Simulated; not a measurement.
# Ag5La, PBE with spin-orbit coupling: a self-consistent calculation at fixed positions

Program: an electronic-structure code (development build), plane waves with its own PAW datasets. The cell is a known structure type with other elements put in, then strained and with its atoms displaced. It was generated, and needn't be a real material.

## Input

Lengths are in Å, energies in eV and positions fractional. Keys for the starting density, mixing and convergence are left out.

```yaml
crystal:
  lattice:
    - [5.625389, -0.112562, 0.024586]
    - [-2.910176, 4.778241, 0.057323]
    - [0.020316, 0.066423, 4.628693]
  atoms:
    - { symbol: Ag, position: [0.270267, 0.581188, 0.940679] }
    - { symbol: Ag, position: [0.669196, 0.308098, 0.011091] }
    - { symbol: Ag, position: [0.486711, 0.951669, 0.464932] }
    - { symbol: Ag, position: [0.516738, 0.486191, 0.534565] }
    - { symbol: Ag, position: [0.022403, 0.5216, 0.418545] }
    - { symbol: La, position: [0.006664, 0.950679, 0.03036] }
kpoints:
  mp_grid: { grid: [4, 4, 4], shift: [0.5, 0.0, 0.0] }
magnetization:
  noncollinear: true
  spin_orbit: true
scf:
  occupations: { method: methfessel_paxton, width: 0.176 }
hamiltonian:
  pseudopotentials: { kind: paw_fr }
  xc: pbe
basis:
  ecutwfc: 420
```

## Result

- Free energy: -44219.6314 eV per cell, -7369.9386 eV per atom (its zero depends on the PAW datasets)
- Energy extrapolated to zero smearing: -44219.6320 eV per cell
- Valence electrons: 106
- k-points at the start of the run: 32
- Spin: spinor wavefunctions, with every site's spin moment under 0.01 μB

Electrons near each atom are the smooth valence density's integral over a sphere (radii in Å: Ag 1.40, La 1.40). The spheres may overlap, only waves up to 11 Å⁻¹ are summed, and the values aren't ionic charges.

| Atom | Electrons |
|---|---|
| Ag 1 | 18.28 |
| Ag 2 | 18.23 |
| Ag 3 | 18.23 |
| Ag 4 | 18.18 |
| Ag 5 | 18.38 |
| La 6 | 8.16 |

Long-wave Fourier components of the smooth valence density, as its integral over the cell times exp(-iG·r), in electrons:

| h k l | d, Å | Re | Im |
|---|---|---|---|
| 1 -1 0 | 4.918 | -25.8 | 0.63 |
| 1 0 0 | 4.745 | -18.8 | -4.07 |
| 0 1 0 | 4.718 | -29.5 | 0.57 |
| 0 0 1 | 4.627 | -7.44 | -4.44 |
| 1 -1 -1 | 3.382 | 7.11 | -11.1 |
| 1 -1 1 | 3.359 | -1.72 | 9.74 |
| 0 1 1 | 3.353 | -0.17 | -13.5 |
| 1 0 1 | 3.351 | 15.3 | -7.14 |
| 1 0 -1 | 3.275 | 6.74 | 7.95 |
| 0 1 -1 | 3.256 | 1.63 | -5.49 |
| 2 -1 0 | 2.811 | 15.1 | 3.03 |
| 1 -2 0 | 2.794 | 13.2 | -2.69 |
| 1 1 0 | 2.698 | 11.2 | 10.4 |
| 2 -2 0 | 2.459 | 22.6 | -7.22 |

This state isn't known to be the ground state.
